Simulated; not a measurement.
# Ca4Ag2Si6, r2SCAN: a self-consistent calculation at fixed positions

Program: an electronic-structure code (development build), plane waves with its own PAW datasets. The cell is a crystal's, with a point defect. It was generated, and needn't be a real material.

## Input

Lengths are in Å, energies in eV and positions fractional. Keys for the starting density, mixing and convergence are left out.

```yaml
crystal:
  lattice:
    - [-4.2636, 7.153261, 0.030712]
    - [4.252346, 0.011949, 4.44399]
    - [4.192204, 7.112009, 0.077729]
  atoms:
    - { symbol: Ca, position: [0.246982, 0.499195, 0.742974] }
    - { symbol: Ca, position: [0.751438, 0.502376, 0.244425] }
    - { symbol: Ca, position: [0.239906, 0.458947, 0.240519] }
    - { symbol: Ca, position: [0.744192, 0.515272, 0.741998] }
    - { symbol: Ag, position: [0.822333, 0.006608, 0.331252] }
    - { symbol: Si, position: [0.141538, 0.979073, 0.675649] }
    - { symbol: Si, position: [0.647239, 0.964508, 0.189166] }
    - { symbol: Si, position: [0.314137, 0.985014, 0.855741] }
    - { symbol: Si, position: [0.161931, 0.01618, 0.134257] }
    - { symbol: Si, position: [0.831138, 0.996419, 0.83322] }
    - { symbol: Ag, position: [0.65089, 0.98998, 0.679887] }
    - { symbol: Si, position: [0.336325, 0.993977, 0.355628] }
kpoints:
  mp_grid: { grid: [3, 4, 3], shift: [0.5, 0.5, 0.0] }
magnetization:
  spin_polarized: false
scf:
  occupations: { method: cold, width: 0.1924 }
  lower_state_search: "off"
hamiltonian:
  pseudopotentials: { kind: paw }
  xc: r2scan
basis:
  ecutwfc: 500
```

## Result

- Free energy: -26332.2518 eV per cell, -2194.3543 eV per atom (its zero depends on the PAW datasets)
- Energy extrapolated to zero smearing: -26332.2494 eV per cell
- Valence electrons: 102
- k-points at the start of the run: 18
- Spin: not polarised

Electrons near each atom are the smooth valence density's integral over a sphere (radii in Å: Ca 1.40, Ag 1.40, Si 1.40). The spheres may overlap, only waves up to 11 Å⁻¹ are summed, and the values aren't ionic charges.

| Atom | Electrons |
|---|---|
| Ca 1 | 8.42 |
| Ca 2 | 8.40 |
| Ca 3 | 8.39 |
| Ca 4 | 8.37 |
| Ag 5 | 18.46 |
| Si 6 | 3.45 |
| Si 7 | 3.48 |
| Si 8 | 3.54 |
| Si 9 | 3.48 |
| Si 10 | 3.44 |
| Ag 11 | 18.39 |
| Si 12 | 3.35 |

Long-wave Fourier components of the smooth valence density, as its integral over the cell times exp(-iG·r), in electrons:

| h k l | d, Å | Re | Im |
|---|---|---|---|
| 1 0 1 | 7.132 | 2.40 | -25.3 |
| 0 1 1 | 5.650 | -16.7 | 0.29 |
| 1 -1 0 | 5.637 | 1.00 | 25.0 |
| 1 0 0 | 5.626 | -1.61 | 23.8 |
| 0 0 1 | 5.555 | -12.2 | 0.77 |
| 0 1 0 | 4.420 | 15.8 | 0.17 |
| 1 -1 -1 | 4.228 | 0.34 | 0.46 |
| 1 1 1 | 3.783 | 0.77 | -20.2 |
| 2 0 1 | 3.777 | 25.1 | 3.06 |
| 1 1 2 | 3.766 | 3.09 | -1.71 |
| 2 -1 1 | 3.755 | 22.9 | 2.77 |
| 1 -1 1 | 3.732 | 1.83 | -21.6 |
| 1 0 2 | 3.713 | -0.51 | -4.48 |
| 2 -1 0 | 3.653 | 6.34 | -2.26 |

This state isn't known to be the ground state.
